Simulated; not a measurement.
# Ho2Mn2Bi4, revPBE: a self-consistent calculation at fixed positions

Program: an electronic-structure code (development build), plane waves with its own PAW datasets. The cell is a known structure type with other elements put in, at an estimated volume. It was generated, and needn't be a real material.

## Input

Lengths are in Å, energies in eV and positions fractional. Keys for the starting density, mixing and convergence are left out.

```yaml
crystal:
  lattice:
    - [4.470068, 0.0, 0.0]
    - [0.0, 4.470068, 0.0]
    - [0.0, 0.0, 11.006301]
  atoms:
    - { symbol: Ho, position: [0.0, 0.5, 0.724] }
    - { symbol: Ho, position: [0.5, 0.0, 0.276] }
    - { symbol: Mn, position: [0.0, 0.0, 0.0] }
    - { symbol: Mn, position: [0.5, 0.5, 0.0] }
    - { symbol: Bi, position: [0.0, 0.0, 0.5] }
    - { symbol: Bi, position: [0.5, 0.5, 0.5] }
    - { symbol: Bi, position: [0.0, 0.5, 0.1615] }
    - { symbol: Bi, position: [0.5, 0.0, 0.8385] }
kpoints:
  mp_grid: { grid: [4, 4, 2], shift: [0.5, 0.5, 0.0] }
magnetization:
  spin_polarized: false
scf:
  occupations: { method: cold, width: 0.2585 }
  lower_state_search: "off"
hamiltonian:
  pseudopotentials: { kind: paw }
  xc: revpbe
basis:
  ecutwfc: 420
```

## Result

- Free energy: -80084.0049 eV per cell, -10010.5006 eV per atom (its zero depends on the PAW datasets)
- Energy extrapolated to zero smearing: -80083.8583 eV per cell
- Valence electrons: 132
- k-points at the start of the run: 6
- Spin: not polarised

Electrons near each atom are the smooth valence density's integral over a sphere (radii in Å: Ho 1.40, Mn 1.40, Bi 1.40). The spheres may overlap, only waves up to 11 Å⁻¹ are summed, and the values aren't ionic charges.

| Atom | Electrons |
|---|---|
| Ho 1 | 18.87 |
| Ho 2 | 18.87 |
| Mn 3 | 14.09 |
| Mn 4 | 14.09 |
| Bi 5 | 12.93 |
| Bi 6 | 12.93 |
| Bi 7 | 12.94 |
| Bi 8 | 12.94 |

Long-wave Fourier components of the smooth valence density, as its integral over the cell times exp(-iG·r), in electrons:

| h k l | d, Å | Re | Im |
|---|---|---|---|
| 0 0 1 | 11.006 | 9.15 | 0.00 |
| 0 0 2 | 5.503 | 6.18 | 0.00 |
| 0 1 1 | 4.141 | 0.00 | -14.2 |
| 0 1 -1 | 4.141 | 0.00 | 14.2 |
| 1 0 1 | 4.141 | 0.00 | 14.2 |
| 1 0 -1 | 4.141 | 0.00 | -14.2 |
| 0 0 3 | 3.669 | -0.42 | 0.00 |
| 0 1 2 | 3.470 | 0.00 | 25.8 |
| 0 1 -2 | 3.470 | 0.00 | -25.8 |
| 1 0 2 | 3.470 | 0.00 | -25.8 |
| 1 0 -2 | 3.470 | 0.00 | 25.8 |
| 1 1 0 | 3.161 | -6.65 | 0.00 |
| 1 -1 0 | 3.161 | -6.65 | 0.00 |
| 1 1 1 | 3.038 | 0.87 | 0.00 |

This state isn't known to be the ground state.
